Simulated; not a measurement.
# V6Ge2, PBE with spin-orbit coupling: a self-consistent calculation at fixed positions

Program: an electronic-structure code (development build), plane waves with its own PAW datasets. The cell is a crystal's, with a point defect. It was generated, and needn't be a real material.

## Input

Lengths are in Å, energies in eV and positions fractional. Keys for the starting density, mixing and convergence are left out.

```yaml
crystal:
  lattice:
    - [4.843639, 0.009934, -0.01122]
    - [0.009934, 4.814184, 0.007494]
    - [-0.01122, 0.007494, 4.827939]
  atoms:
    - { symbol: V, position: [0.251234, 0.005211, 0.498932] }
    - { symbol: V, position: [0.485414, 0.752141, 0.997218] }
    - { symbol: Ge, position: [0.739059, 0.999856, 0.499352] }
    - { symbol: V, position: [0.489188, 0.249986, 0.001795] }
    - { symbol: V, position: [0.995648, 0.500301, 0.759609] }
    - { symbol: V, position: [0.003011, 0.507197, 0.241776] }
    - { symbol: V, position: [0.002179, 0.99861, 0.007574] }
    - { symbol: Ge, position: [0.499453, 0.505747, 0.508588] }
kpoints:
  mp_grid: { grid: [4, 4, 4], shift: [0.0, 0.5, 0.5] }
magnetization:
  noncollinear: true
  spin_orbit: true
scf:
  occupations: { method: gaussian, width: 0.012 }
hamiltonian:
  pseudopotentials: { kind: paw_fr }
  xc: pbe
basis:
  ecutwfc: 420
```

## Result

- Free energy: -26066.0117 eV per cell, -3258.2515 eV per atom (its zero depends on the PAW datasets)
- Energy extrapolated to zero smearing: -26066.0112 eV per cell
- Valence electrons: 106
- k-points at the start of the run: 32
- Spin: spinor wavefunctions, with every site's spin moment under 0.01 μB

Electrons near each atom are the smooth valence density's integral over a sphere (radii in Å: V 1.40, Ge 1.40). The spheres may overlap, only waves up to 11 Å⁻¹ are summed, and the values aren't ionic charges.

| Atom | Electrons |
|---|---|
| V 1 | 12.47 |
| V 2 | 12.46 |
| Ge 3 | 13.32 |
| V 4 | 12.44 |
| V 5 | 12.45 |
| V 6 | 12.44 |
| V 7 | 12.46 |
| Ge 8 | 13.35 |

Long-wave Fourier components of the smooth valence density, as its integral over the cell times exp(-iG·r), in electrons:

| h k l | d, Å | Re | Im |
|---|---|---|---|
| 1 0 0 | 4.844 | -1.89 | -0.85 |
| 0 0 1 | 4.828 | -0.92 | 0.07 |
| 0 1 0 | 4.814 | 0.19 | 0.69 |
| 1 0 -1 | 3.427 | 3.55 | -1.70 |
| 1 1 0 | 3.421 | 0.26 | 1.14 |
| 0 1 1 | 3.414 | -0.88 | -1.09 |
| 1 0 1 | 3.411 | 2.66 | -3.83 |
| 1 -1 0 | 3.407 | 0.42 | 0.84 |
| 0 1 -1 | 3.404 | -1.11 | 1.13 |
| 1 1 -1 | 2.793 | -2.18 | -1.24 |
| 1 -1 -1 | 2.791 | -1.89 | -2.09 |
| 1 1 1 | 2.790 | -0.30 | -0.97 |
| 1 -1 1 | 2.777 | -2.39 | -1.88 |
| 2 0 0 | 2.422 | 27.8 | 1.15 |

This state isn't known to be the ground state.
